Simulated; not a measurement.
# Sr2Ag2Bi, PBE: a self-consistent calculation at fixed positions

Program: an electronic-structure code (development build), plane waves with its own PAW datasets. The cell is a crystal's, with a point defect. It was generated, and needn't be a real material.

## Input

Lengths are in Å, energies in eV and positions fractional. Keys for the starting density, mixing and convergence are left out.

```yaml
crystal:
  lattice:
    - [4.937551, 0.034393, 0.028483]
    - [-2.43899, 4.206771, 0.051933]
    - [0.049535, 0.132889, 8.433381]
  atoms:
    - { symbol: Sr, position: [0.010727, 0.975849, 0.011798] }
    - { symbol: Sr, position: [0.006245, 0.994875, 0.499143] }
    - { symbol: Ag, position: [0.340843, 0.662034, 0.245944] }
    - { symbol: Ag, position: [0.685874, 0.318392, 0.760431] }
    - { symbol: Bi, position: [0.349066, 0.675741, 0.745695] }
kpoints:
  mp_grid: { grid: [4, 4, 2], shift: [0.0, 0.0, 0.5] }
magnetization:
  spin_polarized: false
scf:
  occupations: { method: fermi_dirac }
  lower_state_search: "off"
hamiltonian:
  pseudopotentials: { kind: paw }
  xc: pbe
basis:
  ecutwfc: 420
```

## Result

- Free energy: -34667.9100 eV per cell, -6933.5820 eV per atom (its zero depends on the PAW datasets)
- Energy extrapolated to zero smearing: -34667.8819 eV per cell
- Valence electrons: 73
- k-points at the start of the run: 16
- Spin: not polarised

Electrons near each atom are the smooth valence density's integral over a sphere (radii in Å: Sr 1.40, Ag 1.40, Bi 1.40). The spheres may overlap, only waves up to 11 Å⁻¹ are summed, and the values aren't ionic charges.

| Atom | Electrons |
|---|---|
| Sr 1 | 7.96 |
| Sr 2 | 7.96 |
| Ag 3 | 17.96 |
| Ag 4 | 18.10 |
| Bi 5 | 12.99 |

Long-wave Fourier components of the smooth valence density, as its integral over the cell times exp(-iG·r), in electrons:

| h k l | d, Å | Re | Im |
|---|---|---|---|
| 0 0 1 | 8.430 | 1.24 | 12.9 |
| 1 0 0 | 4.288 | -7.94 | -8.24 |
| 1 -1 0 | 4.237 | -9.46 | 10.1 |
| 0 1 0 | 4.222 | -6.71 | 9.81 |
| 0 0 2 | 4.215 | -28.5 | -0.23 |
| 1 0 1 | 3.862 | -18.2 | -3.43 |
| 0 1 1 | 3.823 | 16.3 | -3.38 |
| 1 -1 -1 | 3.795 | -15.9 | 6.98 |
| 1 0 -1 | 3.783 | 17.2 | 4.59 |
| 1 -1 1 | 3.776 | 14.2 | -9.86 |
| 0 1 -1 | 3.729 | -17.3 | 3.08 |
| 1 0 2 | 3.045 | 23.3 | 4.35 |
| 0 1 2 | 3.031 | 27.3 | -6.34 |
| 1 -1 -2 | 2.997 | 24.5 | -9.08 |

This state isn't known to be the ground state.
